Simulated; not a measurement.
# Pd12Be4, PBE: a self-consistent calculation at fixed positions

Program: an electronic-structure code (development build), plane waves with its own PAW datasets. The cell is a slab in vacuum. It was generated, and needn't be a real material.

## Input

Lengths are in Å, energies in eV and positions fractional. Keys for the starting density, mixing and convergence are left out.

```yaml
crystal:
  lattice:
    - [3.640709, 0.0, 0.0]
    - [0.043528, -3.763214, 0.0]
    - [0.0, 0.0, 23.175209]
  atoms:
    - { symbol: Pd, position: [0.541855, 0.992803, 0.039412] }
    - { symbol: Pd, position: [0.46403, 0.026562, 0.211095] }
    - { symbol: Pd, position: [0.406702, 0.012051, 0.378598] }
    - { symbol: Pd, position: [0.393434, 0.024557, 0.541911] }
    - { symbol: Pd, position: [0.015268, 0.450901, 0.031361] }
    - { symbol: Pd, position: [0.938477, 0.543432, 0.214817] }
    - { symbol: Pd, position: [0.943385, 0.450429, 0.371291] }
    - { symbol: Pd, position: [0.94202, 0.476981, 0.555007] }
    - { symbol: Pd, position: [0.481869, 0.546402, 0.12924] }
    - { symbol: Pd, position: [0.411726, 0.510578, 0.298647] }
    - { symbol: Pd, position: [0.364613, 0.560547, 0.466471] }
    - { symbol: Pd, position: [0.320059, 0.502853, 0.631946] }
    - { symbol: Be, position: [0.942059, 0.986308, 0.13264] }
    - { symbol: Be, position: [0.933789, 0.038424, 0.294752] }
    - { symbol: Be, position: [0.914996, 0.02079, 0.452798] }
    - { symbol: Be, position: [0.858355, 0.948497, 0.63882] }
kpoints:
  mp_grid: { grid: [5, 5, 1], shift: [0.0, 0.0, 0.0] }
magnetization:
  spin_polarized: false
scf:
  occupations: { method: fermi_dirac }
  lower_state_search: "off"
hamiltonian:
  pseudopotentials: { kind: paw }
  xc: pbe
basis:
  ecutwfc: 420
```

## Result

- Free energy: -84042.2761 eV per cell, -5252.6423 eV per atom (its zero depends on the PAW datasets)
- Energy extrapolated to zero smearing: -84042.0525 eV per cell
- Valence electrons: 224
- k-points at the start of the run: 13
- Spin: not polarised

Electrons near each atom are the smooth valence density's integral over a sphere (radii in Å: Pd 1.40, Be 1.31). The spheres may overlap, only waves up to 11 Å⁻¹ are summed, and the values aren't ionic charges.

| Atom | Electrons |
|---|---|
| Pd 1 | 17.28 |
| Pd 2 | 17.53 |
| Pd 3 | 17.63 |
| Pd 4 | 17.53 |
| Pd 5 | 17.22 |
| Pd 6 | 17.56 |
| Pd 7 | 17.72 |
| Pd 8 | 17.67 |
| Pd 9 | 17.38 |
| Pd 10 | 17.61 |
| Pd 11 | 17.46 |
| Pd 12 | 17.40 |
| Be 13 | 1.71 |
| Be 14 | 1.87 |
| Be 15 | 1.77 |
| Be 16 | 1.47 |

Long-wave Fourier components of the smooth valence density, as its integral over the cell times exp(-iG·r), in electrons:

| h k l | d, Å | Re | Im |
|---|---|---|---|
| 0 0 1 | 23.175 | -41.2 | -80.1 |
| 0 0 2 | 11.588 | 27.4 | -34.9 |
| 0 0 3 | 7.725 | 8.63 | 6.97 |
| 0 0 4 | 5.794 | 1.02 | -26.4 |
| 0 0 5 | 4.635 | 35.0 | -3.92 |
| 0 0 6 | 3.862 | 8.80 | -49.6 |
| 0 1 0 | 3.763 | -47.6 | -1.17 |
| 0 1 1 | 3.715 | 17.5 | 13.3 |
| 0 1 -1 | 3.715 | 12.8 | -10.0 |
| 1 0 0 | 3.640 | -33.0 | -30.9 |
| 1 0 1 | 3.596 | 4.51 | 44.3 |
| 1 0 -1 | 3.596 | 3.20 | 8.22 |
| 0 1 2 | 3.579 | 7.68 | 8.89 |
| 0 1 -2 | 3.579 | -0.48 | -16.7 |

This state isn't known to be the ground state.
